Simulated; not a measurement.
# LiIn5Os, a composed functional: a self-consistent calculation at fixed positions

Program: an electronic-structure code (development build), plane waves with its own PAW datasets. The cell is a known structure type with other elements put in, at an estimated volume. It was generated, and needn't be a real material.

## Input

Lengths are in Å, energies in eV and positions fractional. Keys for the starting density, mixing and convergence are left out.

```yaml
crystal:
  lattice:
    - [4.427891, 0.0, 0.0]
    - [0.0, 4.427891, 0.0]
    - [0.0, 0.0, 7.21924007]
  atoms:
    - { symbol: Li, position: [0.0, 0.0, 0.0] }
    - { symbol: In, position: [0.5, 0.5, 0.0] }
    - { symbol: In, position: [0.5, 0.0, 0.30469] }
    - { symbol: In, position: [0.0, 0.5, 0.30469] }
    - { symbol: In, position: [0.5, 0.0, 0.69531] }
    - { symbol: In, position: [0.0, 0.5, 0.69531] }
    - { symbol: Os, position: [0.0, 0.0, 0.5] }
kpoints:
  mp_grid: { grid: [4, 4, 3], shift: [0.5, 0.5, 0.0] }
magnetization:
  spin_polarized: false
scf:
  occupations: { method: fermi_dirac }
  lower_state_search: "off"
hamiltonian:
  pseudopotentials: { kind: paw }
  xc: { exchange: { rpbe: 0.61, rpw86: 0.39 }, correlation: lda }
basis:
  ecutwfc: 420
```

## Result

- Free energy: -40103.5909 eV per cell, -5729.0844 eV per atom (its zero depends on the PAW datasets)
- Energy extrapolated to zero smearing: -40103.5361 eV per cell
- Valence electrons: 84
- k-points at the start of the run: 6
- Spin: not polarised

Electrons near each atom are the smooth valence density's integral over a sphere (radii in Å: Li 1.40, In 1.40, Os 1.40). The spheres may overlap, only waves up to 11 Å⁻¹ are summed, and the values aren't ionic charges.

| Atom | Electrons |
|---|---|
| Li 1 | 2.54 |
| In 2 | 11.58 |
| In 3 | 11.72 |
| In 4 | 11.72 |
| In 5 | 11.72 |
| In 6 | 11.72 |
| Os 7 | 15.28 |

Long-wave Fourier components of the smooth valence density, as its integral over the cell times exp(-iG·r), in electrons:

| h k l | d, Å | Re | Im |
|---|---|---|---|
| 0 0 1 | 7.219 | -15.9 | 0.00 |
| 0 1 0 | 4.428 | 4.72 | 0.00 |
| 1 0 0 | 4.428 | 4.72 | 0.00 |
| 0 1 1 | 3.775 | -18.3 | 0.00 |
| 0 1 -1 | 3.775 | -18.3 | 0.00 |
| 1 0 1 | 3.775 | -18.3 | 0.00 |
| 1 0 -1 | 3.775 | -18.3 | 0.00 |
| 0 0 2 | 3.610 | -5.41 | 0.00 |
| 1 1 0 | 3.131 | -12.2 | 0.00 |
| 1 -1 0 | 3.131 | -12.2 | 0.00 |
| 1 1 1 | 2.873 | 10.1 | 0.00 |
| 1 1 -1 | 2.873 | 10.1 | 0.00 |
| 1 -1 1 | 2.873 | 10.1 | 0.00 |
| 1 -1 -1 | 2.873 | 10.1 | 0.00 |

This state isn't known to be the ground state.
